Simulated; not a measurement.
# ReRb2F6, r2SCAN +U: a self-consistent calculation at fixed positions

Program: an electronic-structure code (development build), plane waves with its own PAW datasets. The cell is a known structure type with other elements put in, at an estimated volume. It was generated, and needn't be a real material.

## Input

Lengths are in Å, energies in eV and positions fractional. Keys for the starting density, mixing and convergence are left out.

```yaml
crystal:
  lattice:
    - [0.0, 4.31195298, 4.31195298]
    - [4.31195298, 0.0, 4.31195298]
    - [4.31195298, 4.31195298, 0.0]
  atoms:
    - { symbol: Re, position: [0.0, 0.0, 0.0], spin: -0.48 }
    - { symbol: Rb, position: [0.25, 0.25, 0.25] }
    - { symbol: Rb, position: [0.75, 0.75, 0.75] }
    - { symbol: F, position: [0.771924003, 0.228075997, 0.228075997] }
    - { symbol: F, position: [0.228075997, 0.771924003, 0.771924003] }
    - { symbol: F, position: [0.228075997, 0.771924003, 0.228075997] }
    - { symbol: F, position: [0.771924003, 0.228075997, 0.771924003] }
    - { symbol: F, position: [0.228075997, 0.228075997, 0.771924003] }
    - { symbol: F, position: [0.771924003, 0.771924003, 0.228075997] }
kpoints:
  mp_grid: { grid: [4, 4, 4], shift: [0.0, 0.0, 0.0] }
magnetization:
  spin_polarized: true
scf:
  occupations: { method: fermi_dirac, width: 0.0706 }
  lower_state_search: "off"
hamiltonian:
  pseudopotentials: { kind: paw }
  xc: r2scan
  hubbard:
    projectors: all-electron-ortho-atomic
    sites: [{ species: Re, l: d, u_eff: 1.38 }]
basis:
  ecutwfc: 500
```

## Result

- Free energy: -22301.8234 eV per cell, -2477.9804 eV per atom (its zero depends on the PAW datasets)
- Valence electrons: 75
- Spin: collinear
- Total spin moment of the cell: about -3.0 μB

Electrons near each atom are the smooth valence density's integral over a sphere (radii in Å: Re 1.40, Rb 1.40, F 0.96). The spheres may overlap, only waves up to 11 Å⁻¹ are summed, and the values aren't ionic charges. The spin moments are the program's own, from other spheres that don't overlap.

| Atom | Electrons | Spin moment, μB |
|---|---|---|
| Re 1 | 14.05 | -1.49 |
| Rb 2 | 7.45 | 0.00 |
| Rb 3 | 7.45 | 0.00 |
| F 4 | 6.75 | -0.07 |
| F 5 | 6.75 | -0.07 |
| F 6 | 6.75 | -0.07 |
| F 7 | 6.75 | -0.07 |
| F 8 | 6.75 | -0.07 |
| F 9 | 6.75 | -0.07 |

Eigenvalues of the Hubbard occupation matrices (spin up; spin down):

- Re 1 5d: 0.17 0.17 0.17 0.29 0.29; 0.32 0.32 0.99 0.99 0.99

Long-wave Fourier components of the smooth valence density, as the integral over the cell of the density times exp(-iG·r), in electrons:

| h k l | d, Å | Re | Im |
|---|---|---|---|
| 0 0 1 | 4.979 | 16.7 | 0.00 |
| 0 1 0 | 4.979 | 16.7 | 0.00 |
| 1 0 0 | 4.979 | 16.7 | 0.00 |
| 1 1 1 | 4.979 | 16.7 | 0.00 |
| 0 1 1 | 4.312 | 11.9 | 0.00 |
| 1 0 1 | 4.312 | 11.9 | 0.00 |
| 1 1 0 | 4.312 | 11.9 | 0.00 |
| 1 2 1 | 3.049 | 6.44 | 0.00 |
| 2 1 1 | 3.049 | 6.44 | 0.00 |
| 0 1 -1 | 3.049 | 6.44 | 0.00 |
| 1 0 -1 | 3.049 | 6.44 | 0.00 |
| 1 1 2 | 3.049 | 6.44 | 0.00 |
| 1 -1 0 | 3.049 | 6.44 | 0.00 |
| 0 1 2 | 2.600 | 5.60 | 0.00 |

This state isn't known to be the ground state.
